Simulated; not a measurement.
# PbLi, a composed functional: a self-consistent calculation at fixed positions

Program: an electronic-structure code (development build), plane waves with its own PAW datasets. The cell matches entry 1523130 of the Crystallography Open Database, at 1.040 times its volume per atom.

## Input

Lengths are in Å, energies in eV and positions fractional. Keys for the starting density, mixing and convergence are left out.

```yaml
crystal:
  lattice:
    - [2.526194, 1.458496, 2.089715]
    - [-2.526194, 1.458496, 2.089715]
    - [0.0, -2.917002, 2.089715]
  atoms:
    - { symbol: Pb, position: [0.0, 0.0, 0.0] }
    - { symbol: Li, position: [0.5, 0.5, 0.5] }
kpoints:
  mp_grid: { grid: [5, 5, 5], shift: [0.5, 0.5, 0.5] }
magnetization:
  spin_polarized: false
scf:
  occupations: { method: methfessel_paxton, width: 0.0698 }
  lower_state_search: "off"
hamiltonian:
  pseudopotentials: { kind: paw }
  xc: { exchange: r2scan, correlation: pbesol }
basis:
  ecutwfc: 500
```

## Result

- Free energy: -12141.5544 eV per cell, -6070.7772 eV per atom (its zero depends on the PAW datasets)
- Energy extrapolated to zero smearing: -12141.5540 eV per cell
- Valence electrons: 17
- k-points at the start of the run: 19
- Spin: not polarised

Electrons near each atom are the smooth valence density's integral over a sphere (radii in Å: Pb 1.40, Li 1.40). The spheres may overlap, only waves up to 11 Å⁻¹ are summed, and the values aren't ionic charges.

| Atom | Electrons |
|---|---|
| Pb 1 | 12.03 |
| Li 2 | 2.53 |

Long-wave Fourier components of the smooth valence density, as its integral over the cell times exp(-iG·r), in electrons:

| h k l | d, Å | Re | Im |
|---|---|---|---|
| 0 1 0 | 3.588 | 6.86 | 0.00 |
| 1 0 0 | 3.588 | 6.86 | 0.00 |
| 0 0 1 | 3.588 | 6.86 | 0.00 |
| 0 1 1 | 2.548 | 7.82 | 0.00 |
| 1 0 1 | 2.548 | 7.82 | 0.00 |
| 1 1 0 | 2.548 | 7.82 | 0.00 |
| 0 1 -1 | 2.526 | 7.72 | 0.00 |
| 1 0 -1 | 2.526 | 7.72 | 0.00 |
| 1 -1 0 | 2.526 | 7.72 | 0.00 |
| 1 1 1 | 2.090 | 3.08 | 0.00 |
| 1 1 -1 | 2.066 | 2.98 | 0.00 |
| 1 -1 1 | 2.066 | 2.98 | 0.00 |
| 1 -1 -1 | 2.066 | 2.98 | 0.00 |
| 0 2 0 | 1.794 | 4.90 | 0.00 |

This state isn't known to be the ground state.
